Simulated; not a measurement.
# ThPd2Ge2, a composed functional: a self-consistent calculation at fixed positions

Program: an electronic-structure code (development build), plane waves with its own PAW datasets. The cell is strained, with displaced atoms. It was generated, and needn't be a real material.

## Input

Lengths are in Å, energies in eV and positions fractional. Keys for the starting density, mixing and convergence are left out.

```yaml
crystal:
  lattice:
    - [-0.040626, 4.376931, -0.098409]
    - [4.379822, -0.040626, 0.048251]
    - [2.112842, 2.283906, -5.119157]
  atoms:
    - { symbol: Th, position: [0.971283, 0.958018, 0.016075] }
    - { symbol: Pd, position: [0.742721, 0.290799, 0.504795] }
    - { symbol: Pd, position: [0.261118, 0.708424, 0.440892] }
    - { symbol: Ge, position: [0.365819, 0.429009, 0.202854] }
    - { symbol: Ge, position: [0.596584, 0.610688, 0.76047] }
kpoints:
  mp_grid: { grid: [3, 3, 2], shift: [0, 0, 0] }
magnetization:
  spin_polarized: false
scf:
  occupations: { method: fermi_dirac }
hamiltonian:
  pseudopotentials: { kind: paw }
  xc:
    exchange: pbe
    correlation: pbe
    exx: { coeff: 0.449, omega: 0.136 }
basis:
  ecutwfc: 420
```

## Result

The hybrid ran on the mesh above. Its free energy and density were then corrected to a 5×5×4 mesh, by adding the change that a PBE run showed between the two meshes.

- Free energy: -35789.4095 eV per cell, -7157.8819 eV per atom (its zero depends on the PAW datasets)
- Valence electrons: 76
- k-points at the start of the run: 10
- Spin: not polarised

Electrons near each atom are the smooth valence density's integral over a sphere (radii in Å: Th 1.40, Pd 1.40, Ge 1.40). The spheres may overlap, only waves up to 11 Å⁻¹ are summed, and the values aren't ionic charges.

| Atom | Electrons |
|---|---|
| Th 1 | 8.33 |
| Pd 2 | 17.54 |
| Pd 3 | 17.74 |
| Ge 4 | 13.67 |
| Ge 5 | 13.27 |

Long-wave Fourier components of the smooth valence density, as its integral over the cell times exp(-iG·r), in electrons:

| h k l | d, Å | Re | Im |
|---|---|---|---|
| 0 0 1 | 5.089 | -17.8 | -5.43 |
| 1 0 1 | 4.085 | -15.1 | -4.27 |
| 0 1 0 | 4.054 | -20.1 | 3.93 |
| 0 1 1 | 3.991 | 2.95 | 3.30 |
| 1 0 0 | 3.954 | -12.4 | -0.87 |
| 1 -1 0 | 3.122 | -0.09 | 4.71 |
| 1 1 1 | 3.067 | 1.29 | -0.12 |
| 1 0 2 | 2.741 | 17.9 | 5.20 |
| 1 -1 1 | 2.719 | 29.6 | 4.89 |
| 0 1 -1 | 2.710 | 10.6 | -0.77 |
| 0 1 2 | 2.654 | 1.12 | -3.14 |
| 1 1 2 | 2.646 | 20.5 | 6.64 |
| 1 0 -1 | 2.624 | 17.0 | -0.21 |
| 1 1 0 | 2.608 | 27.4 | 0.87 |

This state isn't known to be the ground state.
